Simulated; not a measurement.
# AuGd2Si4Al6, r2SCAN: a self-consistent calculation at fixed positions

Program: an electronic-structure code (development build), plane waves with its own PAW datasets. The cell matches entry 4312596 of the Crystallography Open Database, at 0.983 times its volume per atom.

## Input

Lengths are in Å, energies in eV and positions fractional. Keys for the starting density, mixing and convergence are left out.

```yaml
crystal:
  lattice:
    - [4.15154, 0.0, 0.0]
    - [-2.07577, 3.59534, 0.0]
    - [-2.07577, 1.198447, 16.769969]
  atoms:
    - { symbol: Au, position: [0.0, 0.0, 0.0] }
    - { symbol: Gd, position: [0.43407, 0.56593, 0.30231] }
    - { symbol: Gd, position: [0.56593, 0.43407, 0.69769] }
    - { symbol: Si, position: [0.13538, 0.86462, 0.40614] }
    - { symbol: Si, position: [0.86462, 0.13538, 0.59386] }
    - { symbol: Si, position: [0.73343, 0.26657, 0.20019] }
    - { symbol: Si, position: [0.26657, 0.73343, 0.79981] }
    - { symbol: Al, position: [0.81469, 0.18531, 0.44397] }
    - { symbol: Al, position: [0.18531, 0.81469, 0.55603] }
    - { symbol: Al, position: [0.68268, 0.31732, 0.04794] }
    - { symbol: Al, position: [0.31732, 0.68268, 0.95206] }
    - { symbol: Al, position: [0.05126, 0.94874, 0.15378] }
    - { symbol: Al, position: [0.94874, 0.05126, 0.84622] }
kpoints:
  mp_grid: { grid: [5, 5, 1], shift: [0.5, 0.5, 0.0] }
magnetization:
  spin_polarized: false
scf:
  occupations: { method: fermi_dirac }
  lower_state_search: standard
hamiltonian:
  pseudopotentials: { kind: paw }
  xc: r2scan
basis:
  ecutwfc: 500
```

## Result

- Free energy: -37644.6605 eV per cell, -2895.7431 eV per atom (its zero depends on the PAW datasets)
- Energy extrapolated to zero smearing: -37644.5317 eV per cell
- Valence electrons: 89
- k-points at the start of the run: 13 (the crystal's symmetry wasn't imposed)
- Spin: not polarised

Electrons near each atom are the smooth valence density's integral over a sphere (radii in Å: Au 1.40, Gd 1.40, Si 1.40, Al 1.40). The spheres may overlap, only waves up to 11 Å⁻¹ are summed, and the values aren't ionic charges.

| Atom | Electrons |
|---|---|
| Au 1 | 18.38 |
| Gd 2 | 15.90 |
| Gd 3 | 15.90 |
| Si 4 | 3.60 |
| Si 5 | 3.60 |
| Si 6 | 3.55 |
| Si 7 | 3.55 |
| Al 8 | 2.23 |
| Al 9 | 2.23 |
| Al 10 | 2.35 |
| Al 11 | 2.35 |
| Al 12 | 2.19 |
| Al 13 | 2.19 |

Long-wave Fourier components of the smooth valence density, as its integral over the cell times exp(-iG·r), in electrons:

| h k l | d, Å | Re | Im |
|---|---|---|---|
| 0 0 1 | 16.770 | 6.61 | 0.00 |
| 0 0 2 | 8.385 | -5.34 | 0.00 |
| 0 0 3 | 5.590 | 34.8 | 0.00 |
| 0 0 4 | 4.192 | 19.1 | 0.00 |
| 0 1 0 | 3.586 | -5.01 | 0.00 |
| 1 0 0 | 3.586 | -5.01 | 0.00 |
| 1 -1 -1 | 3.586 | -4.96 | 0.00 |
| 0 1 1 | 3.559 | 24.8 | 0.00 |
| 1 0 -1 | 3.559 | 24.8 | 0.00 |
| 1 -1 0 | 3.559 | 24.8 | 0.00 |
| 0 1 -1 | 3.457 | 11.1 | 0.00 |
| 1 0 1 | 3.457 | 11.1 | 0.00 |
| 1 -1 -2 | 3.457 | 11.1 | 0.00 |
| 0 1 2 | 3.386 | 21.1 | 0.00 |

This state isn't known to be the ground state.
